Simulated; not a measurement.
# S7KSb2In, r2SCAN: a self-consistent calculation at fixed positions

Program: an electronic-structure code (development build), plane waves with its own PAW datasets. The cell is a known structure type with other elements put in, at an estimated volume. It was generated, and needn't be a real material.

## Input

Lengths are in Å, energies in eV and positions fractional. Keys for the starting density, mixing and convergence are left out.

```yaml
crystal:
  lattice:
    - [4.475877, 5.098825, 0.0]
    - [4.475877, -5.098825, 0.0]
    - [1.000134, 0.0, -6.382378]
  atoms:
    - { symbol: S, position: [0.7083, 0.6281, 0.296] }
    - { symbol: S, position: [0.3719, 0.2917, 0.704] }
    - { symbol: S, position: [0.8905, 0.5137, 0.824] }
    - { symbol: S, position: [0.4863, 0.1095, 0.176] }
    - { symbol: K, position: [0.916, 0.084, 0.5] }
    - { symbol: Sb, position: [0.9627, 0.6395, 0.0868] }
    - { symbol: Sb, position: [0.3605, 0.0373, 0.9132] }
    - { symbol: In, position: [0.5, 0.5, 0.0] }
    - { symbol: S, position: [0.0375, 0.9625, 0.0] }
    - { symbol: S, position: [0.1772, 0.5294, 0.2538] }
    - { symbol: S, position: [0.4706, 0.8228, 0.7462] }
kpoints:
  mp_grid: { grid: [3, 3, 3], shift: [0.5, 0.5, 0.5] }
magnetization:
  spin_polarized: false
scf:
  occupations: { method: fermi_dirac, width: 0.0203 }
  lower_state_search: "off"
hamiltonian:
  pseudopotentials: { kind: paw }
  xc: r2scan
basis:
  ecutwfc: 500
```

## Result

- Free energy: -26492.3128 eV per cell, -2408.3921 eV per atom (its zero depends on the PAW datasets)
- Energy extrapolated to zero smearing: -26492.3128 eV per cell
- Valence electrons: 94
- k-points at the start of the run: 10
- Spin: not polarised

Electrons near each atom are the smooth valence density's integral over a sphere (radii in Å: S 1.32, K 1.40, Sb 1.40, In 1.40). The spheres may overlap, only waves up to 11 Å⁻¹ are summed, and the values aren't ionic charges.

| Atom | Electrons |
|---|---|
| S 1 | 5.64 |
| S 2 | 5.64 |
| S 3 | 5.64 |
| S 4 | 5.64 |
| K 5 | 7.78 |
| Sb 6 | 14.36 |
| Sb 7 | 14.36 |
| In 8 | 11.31 |
| S 9 | 5.78 |
| S 10 | 5.64 |
| S 11 | 5.64 |

Long-wave Fourier components of the smooth valence density, as its integral over the cell times exp(-iG·r), in electrons:

| h k l | d, Å | Re | Im |
|---|---|---|---|
| 0 1 0 | 6.681 | -4.21 | 5.78 |
| 1 0 0 | 6.681 | -4.21 | -5.78 |
| 0 0 1 | 6.382 | 32.0 | 0.00 |
| 1 -1 0 | 5.099 | 3.08 | -20.9 |
| 0 1 1 | 4.911 | -0.31 | 19.8 |
| 1 0 1 | 4.911 | -0.31 | -19.8 |
| 1 1 0 | 4.422 | -11.3 | 0.00 |
| 0 1 -1 | 4.367 | -14.2 | -1.94 |
| 1 0 -1 | 4.367 | -14.2 | 1.94 |
| 1 -1 1 | 3.984 | -2.77 | -24.8 |
| 1 -1 -1 | 3.984 | -2.77 | -24.8 |
| 1 1 1 | 3.931 | 1.97 | 0.00 |
| 1 1 -1 | 3.397 | -18.7 | 0.00 |
| 0 2 0 | 3.341 | 22.2 | -20.8 |

This state isn't known to be the ground state.
